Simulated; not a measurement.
# GeMnF6, PBE +U: a self-consistent calculation at fixed positions

Program: an electronic-structure code (development build), plane waves with its own PAW datasets. The cell is a known structure type with other elements put in, then strained and with its atoms displaced. It was generated, and needn't be a real material.

## Input

Lengths are in Å, energies in eV and positions fractional. Keys for the starting density, mixing and convergence are left out.

```yaml
crystal:
  lattice:
    - [2.573828, 4.441323, -0.076933]
    - [-2.529781, 4.415892, 0.031904]
    - [-0.109477, -2.975049, 4.594717]
  atoms:
    - { symbol: Ge, position: [0.940736, 0.027607, 0.956829] }
    - { symbol: Mn, position: [0.556055, 0.493943, 0.544826] }
    - { symbol: F, position: [0.350977, 0.855676, 0.260025] }
    - { symbol: F, position: [0.978243, 0.370855, 0.208687] }
    - { symbol: F, position: [0.821144, 0.015248, 0.299272] }
    - { symbol: F, position: [0.571271, 0.224965, 0.714843] }
    - { symbol: F, position: [0.923873, 0.624619, 0.680563] }
    - { symbol: F, position: [0.169306, 0.988004, 0.722718] }
kpoints:
  mp_grid: { grid: [4, 4, 4], shift: [0.0, 0.0, 0.0] }
magnetization:
  spin_polarized: true
scf:
  occupations: { method: fermi_dirac }
hamiltonian:
  pseudopotentials: { kind: paw }
  xc: pbe
  hubbard: { projectors: atomic, sites: [{ species: Mn, l: d, u_eff: 5.34 }] }
basis:
  ecutwfc: 420
```

## Result

- Free energy: -13042.1990 eV per cell, -1630.2749 eV per atom (its zero depends on the PAW datasets)
- Energy extrapolated to zero smearing: -13042.1990 eV per cell
- Valence electrons: 71
- k-points at the start of the run: 36
- Spin: collinear
- Total spin moment of the cell: about 5.0 μB

Electrons near each atom are the smooth valence density's integral over a sphere (radii in Å: Ge 1.40, Mn 1.40, F 0.96). The spheres may overlap, only waves up to 11 Å⁻¹ are summed, and the values aren't ionic charges. The spin moments are the program's own, from other spheres that don't overlap.

| Atom | Electrons | Spin moment, μB |
|---|---|---|
| Ge 1 | 14.16 | 0.00 |
| Mn 2 | 13.87 | 4.05 |
| F 3 | 6.66 | 0.00 |
| F 4 | 6.77 | 0.00 |
| F 5 | 6.63 | 0.01 |
| F 6 | 6.79 | 0.02 |
| F 7 | 6.71 | 0.02 |
| F 8 | 6.66 | 0.01 |

Eigenvalues of the Hubbard occupation matrices (spin up; spin down):

- Mn 2 3d: 0.99 1.00 1.00 1.00 1.00; 0.02 0.03 0.04 0.09 0.10

Long-wave Fourier components of the smooth valence density, as its integral over the cell times exp(-iG·r), in electrons:

| h k l | d, Å | Re | Im |
|---|---|---|---|
| 0 0 1 | 4.577 | -6.76 | 5.92 |
| 0 1 0 | 4.230 | 7.54 | -3.79 |
| 1 1 -1 | 4.226 | 6.64 | -2.67 |
| 1 0 0 | 4.173 | 7.10 | 9.56 |
| 1 0 -1 | 3.799 | 19.8 | 0.44 |
| 1 1 0 | 3.705 | 21.4 | -4.53 |
| 0 1 -1 | 3.654 | 15.9 | -0.18 |
| 0 1 1 | 2.749 | 17.4 | -5.22 |
| 1 1 -2 | 2.726 | 18.2 | -2.48 |
| 1 0 1 | 2.662 | 15.4 | -4.00 |
| 2 1 -1 | 2.566 | 10.5 | -1.02 |
| 1 -1 0 | 2.550 | 6.59 | -4.76 |
| 1 2 -1 | 2.544 | -1.41 | -2.63 |
| 1 0 -2 | 2.380 | -4.03 | 0.71 |

This state isn't known to be the ground state.
